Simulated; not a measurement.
# Re2Ru5Ga9, PBE: a self-consistent calculation at fixed positions

Program: an electronic-structure code (development build), plane waves with its own PAW datasets. The cell is a known structure type with other elements put in, then strained and with its atoms displaced. It was generated, and needn't be a real material.

## Input

Lengths are in Å, energies in eV and positions fractional. Keys for the starting density, mixing and convergence are left out.

```yaml
crystal:
  lattice:
    - [-0.003778, 6.00793, -0.008409]
    - [6.113965, -0.003778, 0.023512]
    - [3.029306, 3.011298, -6.711702]
  atoms:
    - { symbol: Re, position: [0.51301, 0.988626, 0.028311] }
    - { symbol: Re, position: [0.011883, 0.490949, 0.987327] }
    - { symbol: Ru, position: [0.168593, 0.176136, 0.653548] }
    - { symbol: Ru, position: [0.842517, 0.806087, 0.365643] }
    - { symbol: Ru, position: [0.746441, 0.254036, 0.500874] }
    - { symbol: Ru, position: [0.238123, 0.77056, 0.488368] }
    - { symbol: Ru, position: [0.523289, 0.490504, 0.020174] }
    - { symbol: Ga, position: [0.41297, 0.433071, 0.725446] }
    - { symbol: Ga, position: [0.447908, 0.854492, 0.717888] }
    - { symbol: Ga, position: [0.85925, 0.859353, 0.703233] }
    - { symbol: Ga, position: [0.88144, 0.435114, 0.687123] }
    - { symbol: Ga, position: [0.560955, 0.114853, 0.277905] }
    - { symbol: Ga, position: [0.574009, 0.536618, 0.315785] }
    - { symbol: Ga, position: [0.123222, 0.575013, 0.301903] }
    - { symbol: Ga, position: [0.144337, 0.106662, 0.28403] }
    - { symbol: Ga, position: [0.983079, 0.009181, 0.016745] }
kpoints:
  mp_grid: { grid: [4, 3, 3], shift: [0.5, 0.0, 0.0] }
magnetization:
  spin_polarized: false
scf:
  occupations: { method: fermi_dirac }
  lower_state_search: "off"
hamiltonian:
  pseudopotentials: { kind: paw }
  xc: pbe
basis:
  ecutwfc: 420
```

## Result

- Free energy: -85172.9158 eV per cell, -5323.3072 eV per atom (its zero depends on the PAW datasets)
- Energy extrapolated to zero smearing: -85172.6782 eV per cell
- Valence electrons: 227
- k-points at the start of the run: 18
- Spin: not polarised

Electrons near each atom are the smooth valence density's integral over a sphere (radii in Å: Re 1.40, Ru 1.40, Ga 1.40). The spheres may overlap, only waves up to 11 Å⁻¹ are summed, and the values aren't ionic charges.

| Atom | Electrons |
|---|---|
| Re 1 | 13.38 |
| Re 2 | 13.28 |
| Ru 3 | 15.29 |
| Ru 4 | 15.55 |
| Ru 5 | 15.33 |
| Ru 6 | 15.48 |
| Ru 7 | 15.12 |
| Ga 8 | 12.28 |
| Ga 9 | 12.25 |
| Ga 10 | 12.42 |
| Ga 11 | 12.52 |
| Ga 12 | 12.52 |
| Ga 13 | 12.39 |
| Ga 14 | 12.55 |
| Ga 15 | 12.63 |
| Ga 16 | 12.25 |

Long-wave Fourier components of the smooth valence density, as its integral over the cell times exp(-iG·r), in electrons:

| h k l | d, Å | Re | Im |
|---|---|---|---|
| 0 0 1 | 6.719 | -19.7 | -4.01 |
| 0 1 0 | 5.581 | -0.42 | 1.05 |
| 0 1 1 | 5.549 | 1.28 | -9.40 |
| 1 0 1 | 5.490 | -6.99 | 3.29 |
| 1 0 0 | 5.479 | 2.26 | 2.20 |
| 1 -1 0 | 4.288 | 3.63 | -4.67 |
| 1 1 1 | 4.283 | 4.10 | -4.33 |
| 1 -1 1 | 3.627 | -1.27 | 10.1 |
| 0 1 -1 | 3.627 | -5.89 | 0.31 |
| 1 1 0 | 3.617 | 7.48 | 0.33 |
| 1 1 2 | 3.606 | 10.9 | 1.42 |
| 1 -1 -1 | 3.603 | 20.7 | 4.64 |
| 0 1 2 | 3.600 | -16.8 | -7.61 |
| 1 0 2 | 3.596 | 0.63 | 9.57 |

This state isn't known to be the ground state.
